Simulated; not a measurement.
# MgTl, a composed functional: a self-consistent calculation at fixed positions

Program: an electronic-structure code (development build), plane waves with its own PAW datasets. The cell is a slab in vacuum. It was generated, and needn't be a real material.

## Input

Lengths are in Å, energies in eV and positions fractional. Keys for the starting density, mixing and convergence are left out.

```yaml
crystal:
  lattice:
    - [3.54698, 0.0, 0.0]
    - [-0.07413, 3.42989, 0.0]
    - [0.0, 0.0, 18.7838665]
  atoms:
    - { symbol: Mg, position: [0.048373, 0.965734, 0.54748401] }
    - { symbol: Tl, position: [0.530294, 0.507821, 0.45251599] }
kpoints:
  mp_grid: { grid: [5, 5, 1], shift: [0.0, 0.5, 0.0] }
magnetization:
  spin_polarized: false
scf:
  occupations: { method: fermi_dirac }
  lower_state_search: "off"
hamiltonian:
  pseudopotentials: { kind: paw }
  xc: { exchange: r2scan, correlation: pbe }
efield:
  axis: 3
  dipole_correction: true
basis:
  ecutwfc: 500
```

## Result

- Free energy: -13382.1027 eV per cell, -6691.0514 eV per atom (its zero depends on the PAW datasets)
- Energy extrapolated to zero smearing: -13382.0756 eV per cell
- Valence electrons: 23
- k-points at the start of the run: 13
- Spin: not polarised

Electrons near each atom are the smooth valence density's integral over a sphere (radii in Å: Mg 1.40, Tl 1.40). The spheres may overlap, only waves up to 11 Å⁻¹ are summed, and the values aren't ionic charges.

| Atom | Electrons |
|---|---|
| Mg 1 | 8.75 |
| Tl 2 | 11.28 |

Long-wave Fourier components of the smooth valence density, as its integral over the cell times exp(-iG·r), in electrons:

| h k l | d, Å | Re | Im |
|---|---|---|---|
| 0 0 1 | 18.784 | -21.6 | -0.86 |
| 0 0 2 | 9.392 | 17.9 | 1.47 |
| 0 0 3 | 6.261 | -12.6 | -1.64 |
| 0 0 4 | 4.696 | 6.75 | 1.34 |
| 0 0 5 | 3.757 | -1.33 | -0.70 |
| 1 0 0 | 3.546 | -0.83 | -0.70 |
| 1 0 1 | 3.485 | 1.79 | 5.02 |
| 1 0 -1 | 3.485 | -0.38 | -3.65 |
| 0 1 0 | 3.430 | -0.72 | 1.96 |
| 0 1 1 | 3.374 | 0.26 | 2.46 |
| 0 1 -1 | 3.374 | 0.95 | -6.20 |
| 1 0 2 | 3.317 | -2.43 | -8.68 |
| 1 0 -2 | 3.317 | 1.61 | 7.43 |
| 0 1 2 | 3.222 | 0.33 | -6.46 |

This state isn't known to be the ground state.
